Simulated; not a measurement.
# B2, PBE: a self-consistent calculation at fixed positions

Program: an electronic-structure code (development build), plane waves with its own PAW datasets. The cell is a crystal's, with a point defect. It was generated, and needn't be a real material.

## Input

Lengths are in Å, energies in eV and positions fractional. Keys for the starting density, mixing and convergence are left out.

```yaml
crystal:
  lattice:
    - [1.642917, 2.846023, 0.001852]
    - [-1.642421, 2.845736, -0.001591]
    - [0.003953, 0.000173, 3.782773]
  atoms:
    - { symbol: B, position: [0.373974, 0.28052, 0.539799] }
    - { symbol: B, position: [0.677841, 0.668033, 0.479295] }
kpoints:
  mp_grid: { grid: [6, 6, 5], shift: [0.5, 0.5, 0.0] }
magnetization:
  spin_polarized: false
scf:
  occupations: { method: methfessel_paxton, width: 0.0114 }
  lower_state_search: "off"
hamiltonian:
  pseudopotentials: { kind: paw }
  xc: pbe
basis:
  ecutwfc: 420
```

## Result

- Free energy: -308.2588 eV per cell, -154.1294 eV per atom (its zero depends on the PAW datasets)
- Energy extrapolated to zero smearing: -308.2588 eV per cell
- Valence electrons: 6
- k-points at the start of the run: 90
- Spin: not polarised

Electrons near each atom are the smooth valence density's integral over a sphere (radii in Å: B 1.15). The spheres may overlap, only waves up to 11 Å⁻¹ are summed, and the values aren't ionic charges.

| Atom | Electrons |
|---|---|
| B 1 | 2.53 |
| B 2 | 2.53 |

Long-wave Fourier components of the smooth valence density, as its integral over the cell times exp(-iG·r), in electrons:

| h k l | d, Å | Re | Im |
|---|---|---|---|
| 0 0 1 | 3.783 | -3.55 | 0.21 |
| 1 1 0 | 2.846 | -1.23 | 0.00 |
| 1 0 0 | 2.846 | -1.25 | 0.21 |
| 0 1 0 | 2.845 | -0.68 | -0.11 |
| 1 0 1 | 2.276 | 0.97 | -0.22 |
| 0 1 -1 | 2.276 | 0.25 | 0.06 |
| 1 1 1 | 2.274 | 0.65 | -0.04 |
| 1 1 -1 | 2.274 | 0.97 | 0.06 |
| 1 0 -1 | 2.272 | 0.67 | -0.07 |
| 0 1 1 | 2.272 | 0.58 | 0.06 |
| 0 0 2 | 1.891 | 1.06 | -0.13 |
| 2 1 0 | 1.643 | 0.19 | -0.03 |
| 1 2 0 | 1.643 | -0.05 | -0.01 |
| 1 0 2 | 1.577 | -0.37 | 0.11 |

This state isn't known to be the ground state.
